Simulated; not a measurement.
# I6Y2, a composed functional: a self-consistent calculation at fixed positions

Program: an electronic-structure code (development build), plane waves with its own PAW datasets. The cell is strained, with displaced atoms. It was generated, and needn't be a real material.

## Input

Lengths are in Å, energies in eV and positions fractional. Keys for the starting density, mixing and convergence are left out.

```yaml
crystal:
  lattice:
    - [7.474099, -0.04755, -0.048123]
    - [-3.778229, 6.463311, 0.141698]
    - [-3.795515, 2.29657, 6.801317]
  atoms:
    - { symbol: I, position: [0.0784, 0.589039, 0.244842] }
    - { symbol: I, position: [0.418551, 0.245959, 0.246219] }
    - { symbol: I, position: [0.745819, 0.926091, 0.247513] }
    - { symbol: I, position: [0.920321, 0.41949, 0.747241] }
    - { symbol: I, position: [0.591021, 0.764698, 0.755742] }
    - { symbol: I, position: [0.247596, 0.072086, 0.754287] }
    - { symbol: "Y", position: [0.181196, 0.838794, 0.507313] }
    - { symbol: "Y", position: [0.828868, 0.166609, 0.510954] }
kpoints:
  mp_grid: { grid: [2, 2, 2], shift: [0, 0, 0] }
magnetization:
  spin_polarized: false
scf:
  occupations: { method: gaussian, width: 0.0394 }
hamiltonian:
  pseudopotentials: { kind: paw }
  xc:
    exchange: pbe
    correlation: pbe
    exx: { coeff: 0.395, omega: 0.281 }
basis:
  ecutwfc: 420
```

## Result

The hybrid ran on the mesh above. Its free energy and density were then corrected to a 3×3×3 mesh, by adding the change that a PBE run showed between the two meshes.

- Free energy: -52839.4973 eV per cell, -6604.9372 eV per atom (its zero depends on the PAW datasets)
- Valence electrons: 124
- k-points at the start of the run: 8
- Spin: not polarised

Electrons near each atom are the smooth valence density's integral over a sphere (radii in Å: I 1.40, Y 1.40). The spheres may overlap, only waves up to 11 Å⁻¹ are summed, and the values aren't ionic charges.

| Atom | Electrons |
|---|---|
| I 1 | 15.15 |
| I 2 | 15.19 |
| I 3 | 15.14 |
| I 4 | 15.18 |
| I 5 | 15.21 |
| I 6 | 15.17 |
| Y 7 | 8.72 |
| Y 8 | 8.74 |

Long-wave Fourier components of the smooth valence density, as the integral over the cell of the density times exp(-iG·r), in electrons:

| h k l | d, Å | Re | Im |
|---|---|---|---|
| 0 0 1 | 6.734 | -16.2 | 0.94 |
| 1 -1 -1 | 6.240 | 10.5 | 0.11 |
| 1 0 0 | 6.139 | 8.24 | 0.64 |
| 0 1 0 | 6.068 | 11.6 | 0.62 |
| 0 1 1 | 5.521 | -9.13 | 1.72 |
| 1 0 -1 | 5.405 | -7.86 | -1.55 |
| 1 -1 0 | 5.393 | -11.5 | -0.50 |
| 1 -1 -2 | 4.046 | -4.60 | -1.71 |
| 1 0 1 | 3.986 | -6.26 | 1.07 |
| 0 1 -1 | 3.904 | -5.35 | -0.43 |
| 1 -2 -1 | 3.741 | -23.3 | -0.25 |
| 2 -1 -1 | 3.737 | -21.9 | -0.13 |
| 1 1 0 | 3.701 | -23.7 | 0.26 |
| 0 1 2 | 3.480 | 2.97 | -0.13 |

This state isn't known to be the ground state.
